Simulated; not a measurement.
# Zn2Cu4O6, r2SCAN: a self-consistent calculation at fixed positions

Program: an electronic-structure code (development build), plane waves with its own PAW datasets. The cell is a known structure type with other elements put in, at an estimated volume. It was generated, and needn't be a real material.

## Input

Lengths are in Å, energies in eV and positions fractional. Keys for the starting density, mixing and convergence are left out.

```yaml
crystal:
  lattice:
    - [3.96953, 0.0, 0.0]
    - [0.0, 9.278777, 0.0]
    - [0.0, 0.0, 3.1657]
  atoms:
    - { symbol: Zn, position: [0.25, 0.25, 0.369] }
    - { symbol: Zn, position: [0.75, 0.75, 0.631] }
    - { symbol: Cu, position: [0.75, 0.086, 0.82] }
    - { symbol: Cu, position: [0.75, 0.414, 0.82] }
    - { symbol: Cu, position: [0.25, 0.914, 0.18] }
    - { symbol: Cu, position: [0.25, 0.586, 0.18] }
    - { symbol: O, position: [0.75, 0.25, 0.453] }
    - { symbol: O, position: [0.25, 0.75, 0.547] }
    - { symbol: O, position: [0.25, 0.094, 0.869] }
    - { symbol: O, position: [0.25, 0.406, 0.869] }
    - { symbol: O, position: [0.75, 0.906, 0.131] }
    - { symbol: O, position: [0.75, 0.594, 0.131] }
kpoints:
  mp_grid: { grid: [5, 2, 6], shift: [0.5, 0.0, 0.0] }
magnetization:
  spin_polarized: false
scf:
  occupations: { method: fermi_dirac }
  lower_state_search: "off"
hamiltonian:
  pseudopotentials: { kind: paw }
  xc: r2scan
basis:
  ecutwfc: 500
```

## Result

- Free energy: -36583.4204 eV per cell, -3048.6184 eV per atom (its zero depends on the PAW datasets)
- Energy extrapolated to zero smearing: -36583.3354 eV per cell
- Valence electrons: 136
- k-points at the start of the run: 24
- Spin: not polarised

Electrons near each atom are the smooth valence density's integral over a sphere (radii in Å: Zn 1.40, Cu 1.40, O 0.95). The spheres may overlap, only waves up to 11 Å⁻¹ are summed, and the values aren't ionic charges.

| Atom | Electrons |
|---|---|
| Zn 1 | 11.65 |
| Zn 2 | 11.65 |
| Cu 3 | 19.06 |
| Cu 4 | 19.06 |
| Cu 5 | 19.06 |
| Cu 6 | 19.06 |
| O 7 | 5.77 |
| O 8 | 5.77 |
| O 9 | 5.73 |
| O 10 | 5.73 |
| O 11 | 5.73 |
| O 12 | 5.73 |

Long-wave Fourier components of the smooth valence density, as its integral over the cell times exp(-iG·r), in electrons:

| h k l | d, Å | Re | Im |
|---|---|---|---|
| 0 2 0 | 4.639 | 8.75 | 0.00 |
| 1 1 0 | 3.650 | 12.6 | 0.00 |
| 1 -1 0 | 3.650 | -12.6 | 0.00 |
| 0 0 1 | 3.166 | 17.1 | 0.00 |
| 0 1 1 | 2.996 | 19.3 | 0.00 |
| 0 1 -1 | 2.996 | -19.3 | 0.00 |
| 0 2 1 | 2.615 | 33.3 | 0.00 |
| 0 2 -1 | 2.615 | 33.3 | 0.00 |
| 1 0 1 | 2.475 | -45.1 | 0.00 |
| 1 0 -1 | 2.475 | 45.1 | 0.00 |
| 1 3 0 | 2.440 | 44.6 | 0.00 |
| 1 -3 0 | 2.440 | -44.6 | 0.00 |
| 1 1 1 | 2.391 | 8.57 | 0.00 |
| 1 1 -1 | 2.391 | 8.57 | 0.00 |

This state isn't known to be the ground state.
